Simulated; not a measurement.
# EuB6, PBE: a self-consistent calculation at fixed positions

Program: an electronic-structure code (development build), plane waves with its own PAW datasets. The cell matches entry 1008905 of the Crystallography Open Database, at 0.994 times its volume per atom.

## Input

Lengths are in Å, energies in eV and positions fractional. Keys for the starting density, mixing and convergence are left out.

```yaml
crystal:
  lattice:
    - [4.181651, 0.0, 0.0]
    - [0.0, 4.181651, 0.0]
    - [0.0, 0.0, 4.181651]
  atoms:
    - { symbol: Eu, position: [0.0, 0.0, 0.0] }
    - { symbol: B, position: [0.2043, 0.5, 0.5] }
    - { symbol: B, position: [0.5, 0.2043, 0.5] }
    - { symbol: B, position: [0.7957, 0.5, 0.5] }
    - { symbol: B, position: [0.5, 0.7957, 0.5] }
    - { symbol: B, position: [0.5, 0.5, 0.2043] }
    - { symbol: B, position: [0.5, 0.5, 0.7957] }
kpoints:
  mp_grid: { grid: [4, 4, 4], shift: [0.5, 0.5, 0.5] }
magnetization:
  spin_polarized: false
scf:
  occupations: { method: fermi_dirac }
  lower_state_search: "off"
hamiltonian:
  pseudopotentials: { kind: paw }
  xc: pbe
basis:
  ecutwfc: 420
```

## Result

- Free energy: -9698.7356 eV per cell, -1385.5337 eV per atom (its zero depends on the PAW datasets)
- Energy extrapolated to zero smearing: -9698.3125 eV per cell
- Valence electrons: 35
- k-points at the start of the run: 4
- Spin: not polarised

Electrons near each atom are the smooth valence density's integral over a sphere (radii in Å: Eu 1.40, B 1.15). The spheres may overlap, only waves up to 11 Å⁻¹ are summed, and the values aren't ionic charges.

| Atom | Electrons |
|---|---|
| Eu 1 | 14.67 |
| B 2 | 3.55 |
| B 3 | 3.55 |
| B 4 | 3.55 |
| B 5 | 3.55 |
| B 6 | 3.55 |
| B 7 | 3.55 |

Long-wave Fourier components of the smooth valence density, as its integral over the cell times exp(-iG·r), in electrons:

| h k l | d, Å | Re | Im |
|---|---|---|---|
| 0 0 1 | 4.182 | 5.14 | 0.00 |
| 0 1 0 | 4.182 | 5.14 | 0.00 |
| 1 0 0 | 4.182 | 5.14 | 0.00 |
| 0 1 1 | 2.957 | 10.7 | 0.00 |
| 0 1 -1 | 2.957 | 10.7 | 0.00 |
| 1 0 1 | 2.957 | 10.7 | 0.00 |
| 1 0 -1 | 2.957 | 10.7 | 0.00 |
| 1 1 0 | 2.957 | 10.7 | 0.00 |
| 1 -1 0 | 2.957 | 10.7 | 0.00 |
| 1 1 1 | 2.414 | 9.38 | 0.00 |
| 1 1 -1 | 2.414 | 9.38 | 0.00 |
| 1 -1 1 | 2.414 | 9.38 | 0.00 |
| 1 -1 -1 | 2.414 | 9.38 | 0.00 |
| 0 0 2 | 2.091 | 7.82 | 0.00 |

This state isn't known to be the ground state.
